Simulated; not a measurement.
# Ni2Na2H6, a composed functional: a self-consistent calculation at fixed positions

Program: an electronic-structure code (development build), plane waves with its own PAW datasets. The cell is a slab in vacuum. It was generated, and needn't be a real material.

## Input

Lengths are in Å, energies in eV and positions fractional. Keys for the starting density, mixing and convergence are left out.

```yaml
crystal:
  lattice:
    - [3.417921, 0.0, 0.0]
    - [0.039027, 3.595666, 0.0]
    - [0.0, 0.0, 22.42457678]
  atoms:
    - { symbol: Ni, position: [0.99892, 0.974906, 0.46749633] }
    - { symbol: Ni, position: [0.960828, 0.004389, 0.61956082] }
    - { symbol: Na, position: [0.479813, 0.560037, 0.3790484] }
    - { symbol: Na, position: [0.472987, 0.574027, 0.53561422] }
    - { symbol: H, position: [0.507202, 0.914927, 0.45346378] }
    - { symbol: H, position: [0.457919, 0.008327, 0.61409592] }
    - { symbol: H, position: [0.936754, 0.482042, 0.46361399] }
    - { symbol: H, position: [0.00378, 0.570719, 0.6209516] }
    - { symbol: H, position: [0.027371, 0.009102, 0.38934673] }
    - { symbol: H, position: [0.013059, 0.016115, 0.5372225] }
kpoints:
  mp_grid: { grid: [5, 5, 1], shift: [0.5, 0.0, 0.0] }
magnetization:
  spin_polarized: false
scf:
  occupations: { method: fermi_dirac }
  lower_state_search: "off"
hamiltonian:
  pseudopotentials: { kind: paw }
  xc: { exchange: r2scan, correlation: pbesol }
efield:
  axis: 3
  dipole_correction: true
basis:
  ecutwfc: 500
```

## Result

- Free energy: -14777.0790 eV per cell, -1477.7079 eV per atom (its zero depends on the PAW datasets)
- Energy extrapolated to zero smearing: -14777.0296 eV per cell
- Valence electrons: 60
- k-points at the start of the run: 13
- Spin: not polarised

Electrons near each atom are the smooth valence density's integral over a sphere (radii in Å: Ni 1.38, Na 1.40, H 0.66). The spheres may overlap, only waves up to 11 Å⁻¹ are summed, and the values aren't ionic charges.

| Atom | Electrons |
|---|---|
| Ni 1 | 17.85 |
| Ni 2 | 17.51 |
| Na 3 | 8.24 |
| Na 4 | 8.39 |
| H 5 | 0.68 |
| H 6 | 0.68 |
| H 7 | 0.65 |
| H 8 | 0.67 |
| H 9 | 0.65 |
| H 10 | 0.70 |

Long-wave Fourier components of the smooth valence density, as the integral over the cell of the density times exp(-iG·r), in electrons:

| h k l | d, Å | Re | Im |
|---|---|---|---|
| 0 0 1 | 22.425 | -50.9 | 4.88 |
| 0 0 2 | 11.212 | 28.7 | -6.08 |
| 0 0 3 | 7.475 | -4.84 | 2.16 |
| 0 0 4 | 5.606 | -9.23 | 5.22 |
| 0 0 5 | 4.485 | 8.97 | -12.4 |
| 0 0 6 | 3.737 | 1.71 | 15.9 |
| 0 1 0 | 3.596 | 17.8 | 8.32 |
| 0 1 1 | 3.550 | -13.6 | 2.22 |
| 0 1 -1 | 3.550 | -16.8 | -17.1 |
| 0 1 2 | 3.424 | 6.52 | -6.70 |
| 0 1 -2 | 3.424 | 11.1 | 17.2 |
| 1 0 0 | 3.418 | 16.0 | 1.41 |
| 1 0 1 | 3.379 | -16.3 | 8.60 |
| 1 0 -1 | 3.379 | -11.2 | -10.3 |

This state isn't known to be the ground state. Spin polarisation was switched off, and a magnetic state may lie much lower.
